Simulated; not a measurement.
# Y4Mo2Si4P2, PBE: a self-consistent calculation at fixed positions

Program: an electronic-structure code (development build), plane waves with its own PAW datasets. The cell is a known structure type with other elements put in, then strained and with its atoms displaced. It was generated, and needn't be a real material.

## Input

Lengths are in Å, energies in eV and positions fractional. Keys for the starting density, mixing and convergence are left out.

```yaml
crystal:
  lattice:
    - [7.325232, 0.120979, -0.071644]
    - [0.120979, 7.185026, 0.016904]
    - [-0.043241, 0.010202, 4.337929]
  atoms:
    - { symbol: "Y", position: [0.179408, 0.673916, 0.498468] }
    - { symbol: "Y", position: [0.326752, 0.182205, 0.476298] }
    - { symbol: "Y", position: [0.832596, 0.32848, 0.497822] }
    - { symbol: "Y", position: [0.685118, 0.827998, 0.475238] }
    - { symbol: Mo, position: [0.010064, 0.995072, 0.998761] }
    - { symbol: Mo, position: [0.503102, 0.494739, 0.000253] }
    - { symbol: Si, position: [0.618842, 0.12282, 0.995825] }
    - { symbol: Si, position: [0.877734, 0.627234, 0.008945] }
    - { symbol: Si, position: [0.362918, 0.873751, 0.002429] }
    - { symbol: Si, position: [0.120832, 0.365559, 0.002486] }
    - { symbol: P, position: [0.006575, 0.99214, 0.503815] }
    - { symbol: P, position: [0.480717, 0.50881, 0.513826] }
kpoints:
  mp_grid: { grid: [3, 3, 4], shift: [0.0, 0.5, 0.0] }
magnetization:
  spin_polarized: false
scf:
  occupations: { method: fermi_dirac }
  lower_state_search: "off"
hamiltonian:
  pseudopotentials: { kind: paw }
  xc: pbe
basis:
  ecutwfc: 420
```

## Result

- Free energy: -29369.4352 eV per cell, -2447.4529 eV per atom (its zero depends on the PAW datasets)
- Energy extrapolated to zero smearing: -29369.3594 eV per cell
- Valence electrons: 98
- k-points at the start of the run: 19
- Spin: not polarised

Electrons near each atom are the smooth valence density's integral over a sphere (radii in Å: Y 1.40, Mo 1.40, Si 1.40, P 1.39). The spheres may overlap, only waves up to 11 Å⁻¹ are summed, and the values aren't ionic charges.

| Atom | Electrons |
|---|---|
| Y 1 | 9.12 |
| Y 2 | 9.02 |
| Y 3 | 8.95 |
| Y 4 | 8.98 |
| Mo 5 | 13.00 |
| Mo 6 | 12.95 |
| Si 7 | 3.24 |
| Si 8 | 3.29 |
| Si 9 | 3.26 |
| Si 10 | 3.30 |
| P 11 | 5.52 |
| P 12 | 5.53 |

Long-wave Fourier components of the smooth valence density, as its integral over the cell times exp(-iG·r), in electrons:

| h k l | d, Å | Re | Im |
|---|---|---|---|
| 1 0 0 | 7.321 | 0.81 | -1.52 |
| 0 1 0 | 7.182 | -0.29 | 0.16 |
| 1 1 0 | 5.215 | 17.5 | 0.68 |
| 1 -1 0 | 5.043 | 18.0 | -1.16 |
| 0 0 1 | 4.337 | -6.08 | -2.17 |
| 1 0 -1 | 3.764 | -0.56 | -0.64 |
| 0 1 1 | 3.721 | 0.56 | -1.01 |
| 0 1 -1 | 3.704 | 0.42 | 0.58 |
| 1 0 1 | 3.700 | -0.31 | 0.55 |
| 2 0 0 | 3.660 | 8.04 | 0.02 |
| 0 2 0 | 3.591 | 8.08 | 1.72 |
| 1 1 -1 | 3.352 | 14.8 | -3.14 |
| 1 1 1 | 3.318 | 14.8 | 1.20 |
| 1 -1 -1 | 3.317 | 14.5 | -1.21 |

This state isn't known to be the ground state.
